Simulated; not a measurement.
# Sb2Pd2, PBE: a self-consistent calculation at fixed positions

Program: an electronic-structure code (development build), plane waves with its own PAW datasets. The cell is strained, with displaced atoms. It was generated, and needn't be a real material.

## Input

Lengths are in Å, energies in eV and positions fractional. Keys for the starting density, mixing and convergence are left out.

```yaml
crystal:
  lattice:
    - [2.006618, 3.542867, -0.007979]
    - [-2.001752, 3.540058, -0.065467]
    - [0.078869, -0.058176, 5.537875]
  atoms:
    - { symbol: Sb, position: [0.312349, 0.364323, 0.219044] }
    - { symbol: Sb, position: [0.649092, 0.675382, 0.74037] }
    - { symbol: Pd, position: [0.973562, 0.005208, 0.970658] }
    - { symbol: Pd, position: [0.040256, 0.972114, 0.482085] }
kpoints:
  mp_grid: { grid: [5, 5, 3], shift: [0.5, 0.0, 0.5] }
magnetization:
  spin_polarized: false
scf:
  occupations: { method: fermi_dirac }
  lower_state_search: "off"
hamiltonian:
  pseudopotentials: { kind: paw }
  xc: pbe
basis:
  ecutwfc: 420
```

## Result

- Free energy: -26915.9750 eV per cell, -6728.9938 eV per atom (its zero depends on the PAW datasets)
- Energy extrapolated to zero smearing: -26915.9394 eV per cell
- Valence electrons: 66
- k-points at the start of the run: 38
- Spin: not polarised

Electrons near each atom are the smooth valence density's integral over a sphere (radii in Å: Sb 1.40, Pd 1.40). The spheres may overlap, only waves up to 11 Å⁻¹ are summed, and the values aren't ionic charges.

| Atom | Electrons |
|---|---|
| Sb 1 | 13.19 |
| Sb 2 | 13.22 |
| Pd 3 | 17.60 |
| Pd 4 | 17.52 |

Long-wave Fourier components of the smooth valence density, as its integral over the cell times exp(-iG·r), in electrons:

| h k l | d, Å | Re | Im |
|---|---|---|---|
| 0 0 1 | 5.535 | 1.48 | 1.33 |
| 1 1 0 | 3.541 | 17.0 | 0.76 |
| 1 0 0 | 3.490 | 15.6 | -2.30 |
| 0 1 0 | 3.485 | 14.7 | 3.23 |
| 1 1 -1 | 3.011 | -16.0 | 3.77 |
| 0 1 -1 | 2.997 | 13.2 | -6.74 |
| 1 0 1 | 2.972 | -15.9 | 1.74 |
| 1 1 1 | 2.955 | 14.3 | 5.07 |
| 1 0 -1 | 2.933 | 15.3 | 3.82 |
| 0 1 1 | 2.903 | -14.5 | -1.57 |
| 0 0 2 | 2.768 | 4.98 | 2.25 |
| 0 1 -2 | 2.205 | 24.4 | -6.93 |
| 1 1 -2 | 2.203 | 20.4 | -5.56 |
| 1 0 2 | 2.184 | 20.0 | 5.79 |

This state isn't known to be the ground state.
